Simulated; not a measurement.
# P8Cu4, revPBE: a self-consistent calculation at fixed positions

Program: an electronic-structure code (development build), plane waves with its own PAW datasets. The cell is a slab in vacuum. It was generated, and needn't be a real material.

## Input

Lengths are in Å, energies in eV and positions fractional. Keys for the starting density, mixing and convergence are left out.

```yaml
crystal:
  lattice:
    - [4.881472, 0.0, 0.0]
    - [-0.027096, 7.459158, 0.0]
    - [0.0, 0.0, 17.903799]
  atoms:
    - { symbol: P, position: [0.158744, 0.863103, 0.286596] }
    - { symbol: P, position: [0.615466, 0.142822, 0.229735] }
    - { symbol: P, position: [0.857716, 0.488036, 0.082651] }
    - { symbol: P, position: [0.37694, 0.185416, 0.137204] }
    - { symbol: Cu, position: [0.486885, 0.664869, 0.258028] }
    - { symbol: Cu, position: [0.950427, 0.322673, 0.271524] }
    - { symbol: Cu, position: [0.588664, 0.674834, 0.109604] }
    - { symbol: Cu, position: [0.00283, 0.991379, 0.111587] }
    - { symbol: P, position: [0.7904, 0.889868, 0.19853] }
    - { symbol: P, position: [0.274637, 0.794488, 0.0244] }
    - { symbol: P, position: [0.236536, 0.44223, 0.174783] }
    - { symbol: P, position: [0.717513, 0.24166, 0.049116] }
kpoints:
  mp_grid: { grid: [4, 3, 1], shift: [0.0, 0.0, 0.0] }
magnetization:
  spin_polarized: false
scf:
  occupations: { method: cold, width: 0.0883 }
  lower_state_search: "off"
hamiltonian:
  pseudopotentials: { kind: paw }
  xc: revpbe
basis:
  ecutwfc: 420
```

## Result

- Free energy: -32573.1165 eV per cell, -2714.4264 eV per atom (its zero depends on the PAW datasets)
- Energy extrapolated to zero smearing: -32573.1139 eV per cell
- Valence electrons: 116
- k-points at the start of the run: 7
- Spin: not polarised

Electrons near each atom are the smooth valence density's integral over a sphere (radii in Å: P 1.39, Cu 1.40). The spheres may overlap, only waves up to 11 Å⁻¹ are summed, and the values aren't ionic charges.

| Atom | Electrons |
|---|---|
| P 1 | 4.20 |
| P 2 | 4.90 |
| P 3 | 4.98 |
| P 4 | 5.00 |
| Cu 5 | 18.41 |
| Cu 6 | 18.32 |
| Cu 7 | 18.93 |
| Cu 8 | 18.81 |
| P 9 | 5.04 |
| P 10 | 4.03 |
| P 11 | 4.60 |
| P 12 | 4.64 |

Long-wave Fourier components of the smooth valence density, as its integral over the cell times exp(-iG·r), in electrons:

| h k l | d, Å | Re | Im |
|---|---|---|---|
| 0 0 1 | 17.904 | 45.5 | -88.3 |
| 0 0 2 | 8.952 | -34.2 | -46.8 |
| 0 1 0 | 7.459 | -3.72 | 13.2 |
| 0 1 1 | 6.886 | 14.2 | 17.1 |
| 0 1 -1 | 6.886 | -1.06 | 4.44 |
| 0 0 3 | 5.968 | -11.2 | 1.64 |
| 0 1 2 | 5.731 | 24.4 | -6.02 |
| 0 1 -2 | 5.731 | -0.56 | 12.5 |
| 1 0 0 | 4.881 | 0.80 | 11.9 |
| 1 0 1 | 4.710 | 8.03 | 6.88 |
| 1 0 -1 | 4.710 | -9.33 | 7.31 |
| 0 1 3 | 4.660 | 2.37 | -22.5 |
| 0 1 -3 | 4.660 | -17.7 | 10.5 |
| 0 0 4 | 4.476 | 3.06 | -25.0 |

This state isn't known to be the ground state.
